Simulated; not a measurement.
# Si4Ce2Y4, PBE: a self-consistent calculation at fixed positions

Program: an electronic-structure code (development build), plane waves with its own PAW datasets. The cell is a known structure type with other elements put in, at an estimated volume. It was generated, and needn't be a real material.

## Input

Lengths are in Å, energies in eV and positions fractional. Keys for the starting density, mixing and convergence are left out.

```yaml
crystal:
  lattice:
    - [0.0, 4.42500702, 0.0]
    - [4.42500702, 0.0, 0.0]
    - [4.42500603, 4.42500603, -11.08596064]
  atoms:
    - { symbol: Si, position: [0.378, 0.378, 0.122] }
    - { symbol: Si, position: [0.378, 0.378, 0.622] }
    - { symbol: Si, position: [0.622, 0.622, 0.378] }
    - { symbol: Si, position: [0.622, 0.622, 0.878] }
    - { symbol: Ce, position: [0.0, 0.0, 0.0], spin: 1.0 }
    - { symbol: Ce, position: [0.0, 0.0, 0.5], spin: -1.0 }
    - { symbol: "Y", position: [0.75, 0.25, 0.25] }
    - { symbol: "Y", position: [0.75, 0.25, 0.75] }
    - { symbol: "Y", position: [0.25, 0.75, 0.25] }
    - { symbol: "Y", position: [0.25, 0.75, 0.75] }
kpoints:
  mp_grid: { grid: [5, 5, 2], shift: [0.0, 0.0, 0.0] }
magnetization:
  spin_polarized: true
scf:
  occupations: { method: fermi_dirac }
hamiltonian:
  pseudopotentials: { kind: paw }
  xc: pbe
basis:
  ecutwfc: 420
```

## Result

- Free energy: -31089.9109 eV per cell, -3108.9911 eV per atom (its zero depends on the PAW datasets)
- Energy extrapolated to zero smearing: -31089.6438 eV per cell
- Valence electrons: 84
- k-points at the start of the run: 18
- Spin: collinear
- Total spin moment of the cell: about 0.0 μB

Electrons near each atom are the smooth valence density's integral over a sphere (radii in Å: Si 1.40, Ce 1.40, Y 1.40). The spheres may overlap, only waves up to 11 Å⁻¹ are summed, and the values aren't ionic charges. The spin moments are the program's own, from other spheres that don't overlap.

| Atom | Electrons | Spin moment, μB |
|---|---|---|
| Si 1 | 3.60 | -0.01 |
| Si 2 | 3.60 | 0.01 |
| Si 3 | 3.60 | 0.01 |
| Si 4 | 3.60 | -0.01 |
| Ce 5 | 9.30 | 0.78 |
| Ce 6 | 9.30 | -0.78 |
| Y 7 | 9.35 | 0.00 |
| Y 8 | 9.35 | 0.00 |
| Y 9 | 9.35 | 0.00 |
| Y 10 | 9.35 | 0.00 |

Long-wave Fourier components of the smooth valence density, as its integral over the cell times exp(-iG·r), in electrons:

| h k l | d, Å | Re | Im |
|---|---|---|---|
| 0 0 2 | 5.543 | -16.5 | 0.00 |
| 0 1 0 | 4.110 | 7.72 | 0.00 |
| 0 1 2 | 4.110 | 7.72 | 0.00 |
| 1 0 0 | 4.110 | 7.72 | 0.00 |
| 1 0 2 | 4.110 | 7.72 | 0.00 |
| 1 1 2 | 3.129 | -7.37 | 0.00 |
| 1 -1 0 | 3.129 | -7.37 | 0.00 |
| 0 1 4 | 2.836 | 11.0 | 0.00 |
| 1 0 4 | 2.836 | 11.0 | 0.00 |
| 0 1 -2 | 2.836 | 11.0 | 0.00 |
| 1 0 -2 | 2.836 | 11.0 | 0.00 |
| 0 0 4 | 2.772 | 23.3 | 0.00 |
| 1 1 4 | 2.725 | 26.3 | 0.00 |
| 1 -1 2 | 2.725 | 26.3 | 0.00 |

This state isn't known to be the ground state. An open f shell has many self-consistent states, and a run often ends in a higher one.
